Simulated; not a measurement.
# SnY2Sb2Rh2Ir2, a composed functional: a self-consistent calculation at fixed positions

Program: an electronic-structure code (development build), plane waves with its own PAW datasets. The cell is a stack of two films. It was generated, and needn't be a real material.

## Input

Lengths are in Å, energies in eV and positions fractional. Keys for the starting density, mixing and convergence are left out.

```yaml
crystal:
  lattice:
    - [4.167307, -0.00079, 0.004002]
    - [2.084336, -3.604336, 0.005257]
    - [0.013613, -0.012792, 14.170842]
  atoms:
    - { symbol: Sn, position: [0.1954, 0.038038, 0.206199] }
    - { symbol: "Y", position: [0.506364, 0.370708, 0.111104] }
    - { symbol: "Y", position: [0.859609, 0.701785, 0.302817] }
    - { symbol: Sb, position: [0.95025, 0.218554, 0.503658] }
    - { symbol: Sb, position: [0.281415, 0.536496, 0.776959] }
    - { symbol: Rh, position: [0.282934, 0.551911, 0.57064] }
    - { symbol: Rh, position: [0.625816, 0.865413, 0.848822] }
    - { symbol: Ir, position: [0.619332, 0.877832, 0.643324] }
    - { symbol: Ir, position: [0.953837, 0.210734, 0.919553] }
kpoints:
  mp_grid: { grid: [5, 5, 2], shift: [0.0, 0.0, 0.5] }
magnetization:
  spin_polarized: false
scf:
  occupations: { method: fermi_dirac, width: 0.0701 }
  lower_state_search: "off"
hamiltonian:
  pseudopotentials: { kind: paw }
  xc: { exchange: rpbe, correlation: pbe }
basis:
  ecutwfc: 420
```

## Result

- Free energy: -63446.4132 eV per cell, -7049.6015 eV per atom (its zero depends on the PAW datasets)
- Energy extrapolated to zero smearing: -63446.3181 eV per cell
- Valence electrons: 134
- k-points at the start of the run: 25
- Spin: not polarised

Electrons near each atom are the smooth valence density's integral over a sphere (radii in Å: Sn 1.40, Y 1.40, Sb 1.40, Rh 1.40, Ir 1.40). The spheres may overlap, only waves up to 11 Å⁻¹ are summed, and the values aren't ionic charges.

| Atom | Electrons |
|---|---|
| Sn 1 | 12.88 |
| Y 2 | 8.99 |
| Y 3 | 9.00 |
| Sb 4 | 13.21 |
| Sb 5 | 13.14 |
| Rh 6 | 16.52 |
| Rh 7 | 16.45 |
| Ir 8 | 15.82 |
| Ir 9 | 15.77 |

Long-wave Fourier components of the smooth valence density, as its integral over the cell times exp(-iG·r), in electrons:

| h k l | d, Å | Re | Im |
|---|---|---|---|
| 0 0 1 | 14.171 | -4.88 | 26.5 |
| 0 0 2 | 7.085 | -6.23 | -5.51 |
| 0 0 3 | 4.724 | -26.7 | 32.6 |
| 1 1 0 | 3.608 | -2.81 | -2.74 |
| 1 0 0 | 3.607 | 0.16 | -2.62 |
| 0 1 0 | 3.604 | 2.86 | 1.31 |
| 0 0 4 | 3.543 | -9.33 | -10.6 |
| 1 1 1 | 3.499 | -10.7 | -15.4 |
| 1 0 1 | 3.496 | -6.71 | -8.32 |
| 1 0 -1 | 3.495 | 0.97 | 18.9 |
| 1 1 -1 | 3.495 | 12.6 | -0.52 |
| 0 1 1 | 3.494 | -2.72 | -12.9 |
| 0 1 -1 | 3.491 | 19.8 | -4.22 |
| 1 1 2 | 3.219 | 28.2 | -15.0 |

This state isn't known to be the ground state.
